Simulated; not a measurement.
# S3Sb4I4, r2SCAN: a self-consistent calculation at fixed positions

Program: an electronic-structure code (development build), plane waves with its own PAW datasets. The cell is a crystal's, with a point defect. It was generated, and needn't be a real material.

## Input

Lengths are in Å, energies in eV and positions fractional. Keys for the starting density, mixing and convergence are left out.

```yaml
crystal:
  lattice:
    - [8.461907, -0.06182, -0.147719]
    - [-0.073502, 9.911144, -0.037422]
    - [-0.071086, -0.015146, 4.020796]
  atoms:
    - { symbol: S, position: [0.152521, 0.951592, 0.751916] }
    - { symbol: S, position: [0.339544, 0.459633, 0.228683] }
    - { symbol: S, position: [0.680201, 0.55852, 0.743429] }
    - { symbol: Sb, position: [0.117319, 0.125695, 0.289901] }
    - { symbol: Sb, position: [0.892224, 0.868606, 0.753344] }
    - { symbol: Sb, position: [0.600155, 0.383758, 0.260064] }
    - { symbol: Sb, position: [0.376079, 0.623691, 0.748525] }
    - { symbol: I, position: [0.49825, 0.819031, 0.254995] }
    - { symbol: I, position: [0.473766, 0.171499, 0.746483] }
    - { symbol: I, position: [0.020639, 0.672014, 0.230895] }
    - { symbol: I, position: [0.000644, 0.312059, 0.756102] }
kpoints:
  mp_grid: { grid: [2, 2, 5], shift: [0.5, 0.5, 0.5] }
magnetization:
  spin_polarized: false
scf:
  occupations: { method: cold, width: 0.0164 }
  lower_state_search: "off"
hamiltonian:
  pseudopotentials: { kind: paw }
  xc: r2scan
basis:
  ecutwfc: 500
```

## Result

- Free energy: -58827.2363 eV per cell, -5347.9306 eV per atom (its zero depends on the PAW datasets)
- Energy extrapolated to zero smearing: -58827.2363 eV per cell
- Valence electrons: 146
- k-points at the start of the run: 10
- Spin: not polarised

Electrons near each atom are the smooth valence density's integral over a sphere (radii in Å: S 1.32, Sb 1.40, I 1.40). The spheres may overlap, only waves up to 11 Å⁻¹ are summed, and the values aren't ionic charges.

| Atom | Electrons |
|---|---|
| S 1 | 5.42 |
| S 2 | 5.46 |
| S 3 | 5.22 |
| Sb 4 | 12.93 |
| Sb 5 | 12.94 |
| Sb 6 | 12.98 |
| Sb 7 | 12.93 |
| I 8 | 15.12 |
| I 9 | 15.09 |
| I 10 | 15.08 |
| I 11 | 15.13 |

Long-wave Fourier components of the smooth valence density, as its integral over the cell times exp(-iG·r), in electrons:

| h k l | d, Å | Re | Im |
|---|---|---|---|
| 0 1 0 | 9.910 | -5.55 | 2.80 |
| 1 0 0 | 8.457 | -1.98 | -11.1 |
| 1 -1 0 | 6.481 | 11.9 | -4.76 |
| 1 1 0 | 6.386 | 6.84 | -3.68 |
| 0 2 0 | 4.955 | -22.7 | -1.13 |
| 1 -2 0 | 4.303 | 21.6 | -0.65 |
| 1 2 0 | 4.248 | -29.4 | -0.51 |
| 2 0 0 | 4.229 | 51.3 | -1.87 |
| 0 0 1 | 4.019 | -1.50 | 4.16 |
| 2 -1 0 | 3.910 | 23.0 | 1.13 |
| 2 1 0 | 3.869 | -17.4 | -2.75 |
| 0 1 -1 | 3.735 | -13.4 | -2.47 |
| 0 1 1 | 3.714 | 8.41 | 8.15 |
| 1 0 -1 | 3.680 | 3.92 | -3.45 |

This state isn't known to be the ground state.
